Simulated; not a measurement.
# Mn3Rh3As3, r2SCAN with spin-orbit coupling: a self-consistent calculation at fixed positions

Program: an electronic-structure code (development build), plane waves with its own PAW datasets. The cell matches entry 1008986 of the Crystallography Open Database, at 0.985 times its volume per atom.

## Input

Lengths are in Å, energies in eV and positions fractional. Keys for the starting density, mixing and convergence are left out.

```yaml
crystal:
  lattice:
    - [6.449479, 0.0, 0.0]
    - [-3.224739, 5.585416, 0.0]
    - [0.0, 0.0, 3.695366]
  atoms:
    - { symbol: Mn, position: [0.58, 0.0, 0.5] }
    - { symbol: Mn, position: [0.42, 0.42, 0.5] }
    - { symbol: Mn, position: [0.0, 0.58, 0.5] }
    - { symbol: Rh, position: [0.255, 0.0, 0.0] }
    - { symbol: Rh, position: [0.745, 0.745, 0.0] }
    - { symbol: Rh, position: [0.0, 0.255, 0.0] }
    - { symbol: As, position: [0.0, 0.0, 0.5] }
    - { symbol: As, position: [0.3333, 0.6667, 0.0] }
    - { symbol: As, position: [0.6667, 0.3333, 0.0] }
kpoints:
  mp_grid: { grid: [3, 3, 5], shift: [0.0, 0.0, 0.0] }
magnetization:
  noncollinear: true
  spin_orbit: true
scf:
  occupations: { method: cold, width: 0.0333 }
hamiltonian:
  pseudopotentials: { kind: paw_fr }
  xc: r2scan
basis:
  ecutwfc: 500
```

## Result

- Free energy: -45516.3406 eV per cell, -5057.3712 eV per atom (its zero depends on the PAW datasets)
- Energy extrapolated to zero smearing: -45516.3413 eV per cell
- Valence electrons: 141
- k-points at the start of the run: 12
- Spin: spinor wavefunctions, with every site's spin moment under 0.01 μB

Electrons near each atom are the smooth valence density's integral over a sphere (radii in Å: Mn 1.40, Rh 1.40, As 1.40). The spheres may overlap, only waves up to 11 Å⁻¹ are summed, and the values aren't ionic charges.

| Atom | Electrons |
|---|---|
| Mn 1 | 14.30 |
| Mn 2 | 14.30 |
| Mn 3 | 14.30 |
| Rh 4 | 16.53 |
| Rh 5 | 16.53 |
| Rh 6 | 16.53 |
| As 7 | 14.62 |
| As 8 | 14.49 |
| As 9 | 14.49 |

Long-wave Fourier components of the smooth valence density, as its integral over the cell times exp(-iG·r), in electrons:

| h k l | d, Å | Re | Im |
|---|---|---|---|
| 1 0 0 | 5.585 | 3.78 | 0.00 |
| 0 1 0 | 5.585 | 3.78 | 0.00 |
| 1 -1 0 | 5.585 | 3.77 | 0.00 |
| 0 0 1 | 3.695 | 13.7 | 0.00 |
| 1 1 0 | 3.225 | 6.14 | -3.84 |
| 2 -1 0 | 3.225 | 6.13 | 3.84 |
| 1 -2 0 | 3.225 | 6.13 | -3.84 |
| 1 0 1 | 3.082 | -2.20 | 0.00 |
| 1 0 -1 | 3.082 | -2.20 | 0.00 |
| 0 1 1 | 3.082 | -2.20 | 0.00 |
| 0 1 -1 | 3.082 | -2.20 | 0.00 |
| 1 -1 1 | 3.082 | -2.22 | 0.00 |
| 1 -1 -1 | 3.082 | -2.22 | 0.00 |
| 2 0 0 | 2.793 | 10.5 | 0.00 |

A later search on this cell and these settings reached a state 756 meV per atom lower, so the state above isn't the ground state.
